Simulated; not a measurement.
# Hg2Bi2Cl2O4, revPBE: a self-consistent calculation at fixed positions

Program: an electronic-structure code (development build), plane waves with its own PAW datasets. The cell is a known structure type with other elements put in, at an estimated volume. It was generated, and needn't be a real material.

## Input

Lengths are in Å, energies in eV and positions fractional. Keys for the starting density, mixing and convergence are left out.

```yaml
crystal:
  lattice:
    - [-5.453915, 0.0, 0.0]
    - [0.0, -5.403514, 0.0]
    - [2.726957, 0.0, 6.021405]
  atoms:
    - { symbol: Hg, position: [0.385, 0.75, 0.77] }
    - { symbol: Hg, position: [0.615, 0.25, 0.23] }
    - { symbol: Bi, position: [0.09, 0.75, 0.18] }
    - { symbol: Bi, position: [0.91, 0.25, 0.82] }
    - { symbol: Cl, position: [0.75, 0.75, 0.5] }
    - { symbol: Cl, position: [0.25, 0.25, 0.5] }
    - { symbol: O, position: [0.75, 0.0, 0.0] }
    - { symbol: O, position: [0.25, 0.5, 0.0] }
    - { symbol: O, position: [0.25, 0.0, 0.0] }
    - { symbol: O, position: [0.75, 0.5, 0.0] }
kpoints:
  mp_grid: { grid: [4, 4, 3], shift: [0.5, 0.0, 0.0] }
magnetization:
  spin_polarized: false
scf:
  occupations: { method: fermi_dirac }
  lower_state_search: "off"
hamiltonian:
  pseudopotentials: { kind: paw }
  xc: revpbe
basis:
  ecutwfc: 420
```

## Result

- Free energy: -56899.1081 eV per cell, -5689.9108 eV per atom (its zero depends on the PAW datasets)
- Energy extrapolated to zero smearing: -56899.1061 eV per cell
- Valence electrons: 108
- k-points at the start of the run: 18
- Spin: not polarised

Electrons near each atom are the smooth valence density's integral over a sphere (radii in Å: Hg 1.40, Bi 1.40, Cl 1.28, O 0.95). The spheres may overlap, only waves up to 11 Å⁻¹ are summed, and the values aren't ionic charges.

| Atom | Electrons |
|---|---|
| Hg 1 | 18.36 |
| Hg 2 | 18.36 |
| Bi 3 | 12.82 |
| Bi 4 | 12.82 |
| Cl 5 | 6.17 |
| Cl 6 | 6.17 |
| O 7 | 5.64 |
| O 8 | 5.64 |
| O 9 | 5.64 |
| O 10 | 5.64 |

Long-wave Fourier components of the smooth valence density, as its integral over the cell times exp(-iG·r), in electrons:

| h k l | d, Å | Re | Im |
|---|---|---|---|
| 0 0 1 | 6.021 | 25.5 | 0.00 |
| 1 0 0 | 4.968 | -5.61 | 0.00 |
| 1 0 -1 | 4.968 | -5.61 | 0.00 |
| 0 1 1 | 4.022 | -11.7 | 0.00 |
| 0 1 -1 | 4.022 | 11.7 | 0.00 |
| 1 1 0 | 3.657 | 20.1 | 0.00 |
| 1 -1 0 | 3.657 | -20.1 | 0.00 |
| 1 1 -1 | 3.657 | -20.1 | 0.00 |
| 1 -1 -1 | 3.657 | 20.1 | 0.00 |
| 1 0 -2 | 3.233 | 12.6 | 0.00 |
| 1 0 1 | 3.233 | 12.6 | 0.00 |
| 0 0 2 | 3.011 | -9.31 | 0.00 |
| 1 1 -2 | 2.774 | -39.8 | 0.00 |
| 1 -1 -2 | 2.774 | 39.8 | 0.00 |

This state isn't known to be the ground state.
